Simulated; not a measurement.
# PbVO3Te, r2SCAN +U: a self-consistent calculation at fixed positions

Program: an electronic-structure code (development build), plane waves with its own PAW datasets. The cell is a crystal's, with a point defect. It was generated, and needn't be a real material.

## Input

Lengths are in Å, energies in eV and positions fractional. Keys for the starting density, mixing and convergence are left out.

```yaml
crystal:
  lattice:
    - [4.341656, 0.039523, 0.038695]
    - [0.039523, 4.374244, -0.000448]
    - [0.047308, -0.000548, 5.389121]
  atoms:
    - { symbol: Pb, position: [0.00576, 0.011878, 0.990077], spin: 0.0 }
    - { symbol: V, position: [0.509572, 0.541908, 0.560845], spin: 2.0 }
    - { symbol: O, position: [0.507738, 0.530704, 0.211667], spin: 0.0 }
    - { symbol: O, position: [0.497174, 0.978368, 0.678108], spin: 0.0 }
    - { symbol: O, position: [0.012894, 0.491018, 0.686277], spin: 0.0 }
    - { symbol: Te, position: [0.086836, 0.877742, 0.517752], spin: 0.0 }
kpoints:
  mp_grid: { grid: [4, 4, 4], shift: [0.0, 0.5, 0.0] }
magnetization:
  spin_polarized: true
scf:
  occupations: { method: fermi_dirac }
hamiltonian:
  pseudopotentials: { kind: paw }
  xc: r2scan
  hubbard:
    projectors: all-electron-ortho-atomic
    sites: [{ species: V, l: d, u_eff: 1.66 }]
    double_counting: amf
total_charge: -1
basis:
  ecutwfc: 500
```

## Result

- Free energy: -23523.2338 eV per cell, -3920.5390 eV per atom (its zero depends on the PAW datasets)
- Energy extrapolated to zero smearing: -23523.1886 eV per cell
- Valence electrons: 62
- k-points at the start of the run: 32
- Spin: collinear
- Total spin moment of the cell: about 1.9 μB

Electrons near each atom are the smooth valence density's integral over a sphere (radii in Å: Pb 1.40, V 1.40, O 0.95, Te 1.40). The spheres may overlap, only waves up to 11 Å⁻¹ are summed, and the values aren't ionic charges. The spin moments are the program's own, from other spheres that don't overlap.

| Atom | Electrons | Spin moment, μB |
|---|---|---|
| Pb 1 | 12.08 | 0.01 |
| V 2 | 12.71 | 1.32 |
| O 3 | 5.59 | 0.01 |
| O 4 | 5.74 | 0.04 |
| O 5 | 5.75 | 0.04 |
| Te 6 | 14.79 | -0.01 |

Eigenvalues of the Hubbard occupation matrices (spin up; spin down):

- V 2 3d: 0.17 0.19 0.48 0.94 0.96; 0.09 0.11 0.16 0.19 0.42

Long-wave Fourier components of the smooth valence density, as its integral over the cell times exp(-iG·r), in electrons:

| h k l | d, Å | Re | Im |
|---|---|---|---|
| 0 0 1 | 5.388 | -15.4 | 10.8 |
| 0 1 0 | 4.374 | 3.53 | 11.8 |
| 1 0 0 | 4.341 | 4.71 | -6.23 |
| 1 0 1 | 3.410 | 8.10 | 7.81 |
| 0 1 -1 | 3.397 | 8.70 | -12.7 |
| 0 1 1 | 3.395 | 6.65 | -7.24 |
| 1 0 -1 | 3.352 | 5.91 | 1.77 |
| 1 1 0 | 3.109 | 20.7 | -3.15 |
| 1 -1 0 | 3.053 | 13.8 | -5.18 |
| 1 1 1 | 2.708 | -3.96 | -7.81 |
| 0 0 2 | 2.694 | 11.1 | -14.7 |
| 1 1 -1 | 2.679 | -4.44 | 7.16 |
| 1 -1 1 | 2.671 | 1.75 | -1.62 |
| 1 -1 -1 | 2.642 | 1.90 | 14.3 |

This state isn't known to be the ground state.
